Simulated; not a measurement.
# TeCe2O2, PBE: a self-consistent calculation at fixed positions

Program: an electronic-structure code (development build), plane waves with its own PAW datasets. The cell is strained, with displaced atoms. It was generated, and needn't be a real material.

## Input

Lengths are in Å, energies in eV and positions fractional. Keys for the starting density, mixing and convergence are left out.

```yaml
crystal:
  lattice:
    - [-0.04108, 3.947738, 0.0086]
    - [3.927871, -0.04108, -0.003162]
    - [1.948407, 1.939697, -6.373294]
  atoms:
    - { symbol: Te, position: [0.984342, 0.992904, 0.001394] }
    - { symbol: Ce, position: [0.347418, 0.357648, 0.307307] }
    - { symbol: Ce, position: [0.678727, 0.672395, 0.671847] }
    - { symbol: O, position: [0.254188, 0.754287, 0.504719] }
    - { symbol: O, position: [0.7536, 0.234518, 0.492663] }
kpoints:
  mp_grid: { grid: [5, 5, 3], shift: [0.0, 0.0, 0.5] }
magnetization:
  spin_polarized: false
scf:
  occupations: { method: fermi_dirac, width: 0.0179 }
  lower_state_search: "off"
hamiltonian:
  pseudopotentials: { kind: paw }
  xc: pbe
basis:
  ecutwfc: 420
```

## Result

- Free energy: -21274.6259 eV per cell, -4254.9252 eV per atom (its zero depends on the PAW datasets)
- Energy extrapolated to zero smearing: -21274.6108 eV per cell
- Valence electrons: 52
- k-points at the start of the run: 38
- Spin: not polarised

Electrons near each atom are the smooth valence density's integral over a sphere (radii in Å: Te 1.40, Ce 1.40, O 0.95). The spheres may overlap, only waves up to 11 Å⁻¹ are summed, and the values aren't ionic charges.

| Atom | Electrons |
|---|---|
| Te 1 | 14.22 |
| Ce 2 | 9.47 |
| Ce 3 | 9.55 |
| O 4 | 5.76 |
| O 5 | 5.77 |

Long-wave Fourier components of the smooth valence density, as the integral over the cell of the density times exp(-iG·r), in electrons:

| h k l | d, Å | Re | Im |
|---|---|---|---|
| 0 0 1 | 6.376 | -5.05 | -0.73 |
| 1 0 0 | 3.775 | 4.80 | 1.65 |
| 1 0 1 | 3.766 | 4.29 | 1.13 |
| 0 1 1 | 3.755 | 3.47 | 0.56 |
| 0 1 0 | 3.752 | 4.93 | 1.19 |
| 0 0 2 | 3.188 | 12.6 | -0.92 |
| 1 0 -1 | 2.899 | 17.3 | -0.30 |
| 0 1 2 | 2.887 | 18.9 | 0.63 |
| 1 0 2 | 2.886 | 16.9 | 1.16 |
| 0 1 -1 | 2.882 | 17.3 | -0.88 |
| 1 -1 0 | 2.813 | 8.43 | 1.09 |
| 1 1 1 | 2.755 | 7.96 | 0.11 |
| 1 -1 -1 | 2.578 | 12.9 | 0.12 |
| 1 -1 1 | 2.570 | 13.6 | -0.25 |

This state isn't known to be the ground state. Spin polarisation was switched off, and a magnetic state may lie much lower.
